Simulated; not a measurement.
# TlCs3, a composed functional: a self-consistent calculation at fixed positions

Program: an electronic-structure code (development build), plane waves with its own PAW datasets. The cell is a known structure type with other elements put in, at an estimated volume. It was generated, and needn't be a real material.

## Input

Lengths are in Å, energies in eV and positions fractional. Keys for the starting density, mixing and convergence are left out.

```yaml
crystal:
  lattice:
    - [0.0, 4.670955, 4.670955]
    - [4.670955, 0.0, 4.670955]
    - [4.670955, 4.670955, 0.0]
  atoms:
    - { symbol: Tl, position: [0.0, 0.0, 0.0] }
    - { symbol: Cs, position: [0.25, 0.25, 0.25] }
    - { symbol: Cs, position: [0.75, 0.75, 0.75] }
    - { symbol: Cs, position: [0.5, 0.5, 0.5] }
kpoints:
  mp_grid: { grid: [4, 4, 4], shift: [0.0, 0.0, 0.0] }
magnetization:
  spin_polarized: false
scf:
  occupations: { method: fermi_dirac, width: 0.0388 }
  lower_state_search: "off"
hamiltonian:
  pseudopotentials: { kind: paw }
  xc: { exchange: b88, correlation: lda }
basis:
  ecutwfc: 420
```

## Result

- Free energy: -28854.1382 eV per cell, -7213.5345 eV per atom (its zero depends on the PAW datasets)
- Energy extrapolated to zero smearing: -28854.1214 eV per cell
- Valence electrons: 40
- k-points at the start of the run: 8
- Spin: not polarised

Electrons near each atom are the smooth valence density's integral over a sphere (radii in Å: Tl 1.40, Cs 1.40). The spheres may overlap, only waves up to 11 Å⁻¹ are summed, and the values aren't ionic charges.

| Atom | Electrons |
|---|---|
| Tl 1 | 11.28 |
| Cs 2 | 6.71 |
| Cs 3 | 6.71 |
| Cs 4 | 6.71 |

Long-wave Fourier components of the smooth valence density, as its integral over the cell times exp(-iG·r), in electrons:

| h k l | d, Å | Re | Im |
|---|---|---|---|
| 0 0 1 | 5.394 | 4.62 | 0.00 |
| 0 1 0 | 5.394 | 4.62 | 0.00 |
| 1 0 0 | 5.394 | 4.62 | 0.00 |
| 1 1 1 | 5.394 | 4.62 | 0.00 |
| 0 1 1 | 4.671 | 4.45 | 0.00 |
| 1 0 1 | 4.671 | 4.45 | 0.00 |
| 1 1 0 | 4.671 | 4.45 | 0.00 |
| 0 1 -1 | 3.303 | 18.3 | 0.00 |
| 1 0 -1 | 3.303 | 18.3 | 0.00 |
| 1 1 2 | 3.303 | 18.3 | 0.00 |
| 1 2 1 | 3.303 | 18.3 | 0.00 |
| 1 -1 0 | 3.303 | 18.3 | 0.00 |
| 2 1 1 | 3.303 | 18.3 | 0.00 |
| 0 1 2 | 2.817 | 3.71 | 0.00 |

This state isn't known to be the ground state.
